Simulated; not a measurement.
# Hg4Ba4S7, r2SCAN: a self-consistent calculation at fixed positions

Program: an electronic-structure code (development build), plane waves with its own PAW datasets. The cell is a crystal's, with a point defect. It was generated, and needn't be a real material.

## Input

Lengths are in Å, energies in eV and positions fractional. Keys for the starting density, mixing and convergence are left out.

```yaml
crystal:
  lattice:
    - [4.090078, 0.061017, -0.062631]
    - [0.208488, 14.050996, -0.356016]
    - [-0.10894, -0.181233, 7.240749]
  atoms:
    - { symbol: Hg, position: [0.003208, 0.360595, 0.56812] }
    - { symbol: Hg, position: [0.005037, 0.640525, 0.073945] }
    - { symbol: Hg, position: [0.998347, 0.146813, 0.230872] }
    - { symbol: Hg, position: [0.010359, 0.85238, 0.732763] }
    - { symbol: Ba, position: [0.499941, 0.394817, 0.074534] }
    - { symbol: Ba, position: [0.497064, 0.598673, 0.572097] }
    - { symbol: Ba, position: [0.506271, 0.107615, 0.749145] }
    - { symbol: Ba, position: [0.500789, 0.890635, 0.250173] }
    - { symbol: S, position: [0.001299, 0.518321, 0.302057] }
    - { symbol: S, position: [0.003023, 0.481483, 0.792575] }
    - { symbol: S, position: [0.000698, 0.239389, 0.969997] }
    - { symbol: S, position: [0.997389, 0.7667, 0.464783] }
    - { symbol: S, position: [0.503134, 0.278536, 0.459835] }
    - { symbol: S, position: [0.500127, 0.719932, 0.959953] }
    - { symbol: S, position: [0.003434, 0.029162, 0.460815] }
kpoints:
  mp_grid: { grid: [5, 2, 3], shift: [0.5, 0.0, 0.5] }
magnetization:
  spin_polarized: false
scf:
  occupations: { method: cold, width: 0.1979 }
  lower_state_search: "off"
hamiltonian:
  pseudopotentials: { kind: paw }
  xc: r2scan
total_charge: 1
basis:
  ecutwfc: 500
```

## Result

- Free energy: -85536.7255 eV per cell, -5702.4484 eV per atom (its zero depends on the PAW datasets)
- Energy extrapolated to zero smearing: -85536.7156 eV per cell
- Valence electrons: 161
- k-points at the start of the run: 16
- Spin: not polarised

Electrons near each atom are the smooth valence density's integral over a sphere (radii in Å: Hg 1.40, Ba 1.40, S 1.32). The spheres may overlap, only waves up to 11 Å⁻¹ are summed, and the values aren't ionic charges.

| Atom | Electrons |
|---|---|
| Hg 1 | 18.74 |
| Hg 2 | 18.61 |
| Hg 3 | 18.62 |
| Hg 4 | 18.63 |
| Ba 5 | 7.37 |
| Ba 6 | 7.37 |
| Ba 7 | 7.33 |
| Ba 8 | 7.33 |
| S 9 | 5.40 |
| S 10 | 5.46 |
| S 11 | 5.40 |
| S 12 | 5.45 |
| S 13 | 5.34 |
| S 14 | 5.31 |
| S 15 | 5.38 |

Long-wave Fourier components of the smooth valence density, as its integral over the cell times exp(-iG·r), in electrons:

| h k l | d, Å | Re | Im |
|---|---|---|---|
| 0 1 0 | 14.033 | -8.97 | -1.16 |
| 0 0 1 | 7.231 | -5.71 | -2.02 |
| 0 2 0 | 7.017 | -14.0 | -1.30 |
| 0 1 -1 | 6.562 | 6.11 | 14.7 |
| 0 1 1 | 6.302 | -14.8 | 12.6 |
| 0 2 -1 | 5.166 | 23.8 | -24.0 |
| 0 2 1 | 4.915 | -34.2 | -24.7 |
| 0 3 0 | 4.678 | -5.63 | -2.42 |
| 1 0 0 | 4.087 | 51.5 | -1.55 |
| 0 3 -1 | 4.020 | -4.82 | 6.86 |
| 1 1 0 | 3.955 | -1.29 | -0.18 |
| 1 -1 0 | 3.894 | -3.61 | 0.72 |
| 0 3 1 | 3.842 | -0.03 | 3.87 |
| 0 0 2 | 3.616 | -3.73 | -24.1 |

This state isn't known to be the ground state.
